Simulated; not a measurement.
# Sr2Co2F8, BLYP: a self-consistent calculation at fixed positions

Program: an electronic-structure code (development build), plane waves with its own PAW datasets. The cell is a known structure type with other elements put in, at an estimated volume. It was generated, and needn't be a real material.

## Input

Lengths are in Å, energies in eV and positions fractional. Keys for the starting density, mixing and convergence are left out.

```yaml
crystal:
  lattice:
    - [4.0771586, 0.0, 0.0]
    - [2.0385793, -7.08511865, 0.0]
    - [0.0, 0.0, -5.67068613]
  atoms:
    - { symbol: Sr, position: [0.14761, 0.70478, 0.03588] }
    - { symbol: Sr, position: [0.85239, 0.29522, 0.53588] }
    - { symbol: Co, position: [0.58712, 0.82576, 0.49636] }
    - { symbol: Co, position: [0.41288, 0.17424, 0.99636] }
    - { symbol: F, position: [0.3004, 0.3992, 0.7967] }
    - { symbol: F, position: [0.6996, 0.6008, 0.2967] }
    - { symbol: F, position: [0.3332, 0.3336, 0.2717] }
    - { symbol: F, position: [0.6668, 0.6664, 0.7717] }
    - { symbol: F, position: [0.5284, 0.9432, 0.1755] }
    - { symbol: F, position: [0.4716, 0.0568, 0.6755] }
    - { symbol: F, position: [0.9204, 0.1592, 0.9898] }
    - { symbol: F, position: [0.0796, 0.8408, 0.4898] }
kpoints:
  mp_grid: { grid: [5, 3, 3], shift: [0.5, 0.5, 0.5] }
magnetization:
  spin_polarized: false
scf:
  occupations: { method: fermi_dirac }
  lower_state_search: "off"
hamiltonian:
  pseudopotentials: { kind: paw }
  xc: blyp
basis:
  ecutwfc: 420
```

## Result

- Free energy: -23879.6805 eV per cell, -1989.9734 eV per atom (its zero depends on the PAW datasets)
- Energy extrapolated to zero smearing: -23879.5813 eV per cell
- Valence electrons: 110
- k-points at the start of the run: 16
- Spin: not polarised

Electrons near each atom are the smooth valence density's integral over a sphere (radii in Å: Sr 1.40, Co 1.39, F 0.96). The spheres may overlap, only waves up to 11 Å⁻¹ are summed, and the values aren't ionic charges.

| Atom | Electrons |
|---|---|
| Sr 1 | 7.95 |
| Sr 2 | 7.95 |
| Co 3 | 17.01 |
| Co 4 | 17.01 |
| F 5 | 6.73 |
| F 6 | 6.73 |
| F 7 | 6.73 |
| F 8 | 6.73 |
| F 9 | 6.73 |
| F 10 | 6.73 |
| F 11 | 6.71 |
| F 12 | 6.71 |

Long-wave Fourier components of the smooth valence density, as its integral over the cell times exp(-iG·r), in electrons:

| h k l | d, Å | Re | Im |
|---|---|---|---|
| 0 1 0 | 7.085 | 12.1 | 0.00 |
| 0 1 1 | 4.427 | 4.34 | -22.7 |
| 0 1 -1 | 4.427 | -4.34 | -22.7 |
| 1 0 0 | 3.918 | -27.8 | 0.00 |
| 1 1 0 | 3.918 | -27.8 | 0.00 |
| 0 2 0 | 3.543 | -23.2 | 0.00 |
| 1 0 1 | 3.224 | 0.54 | -16.6 |
| 1 0 -1 | 3.224 | -0.54 | -16.6 |
| 1 1 1 | 3.224 | -0.54 | 16.6 |
| 1 1 -1 | 3.224 | 0.54 | 16.6 |
| 1 2 0 | 3.086 | 4.34 | 0.00 |
| 1 -1 0 | 3.086 | 4.34 | 0.00 |
| 0 2 1 | 3.005 | 5.88 | -30.3 |
| 0 2 -1 | 3.005 | -5.88 | -30.3 |

This state isn't known to be the ground state.
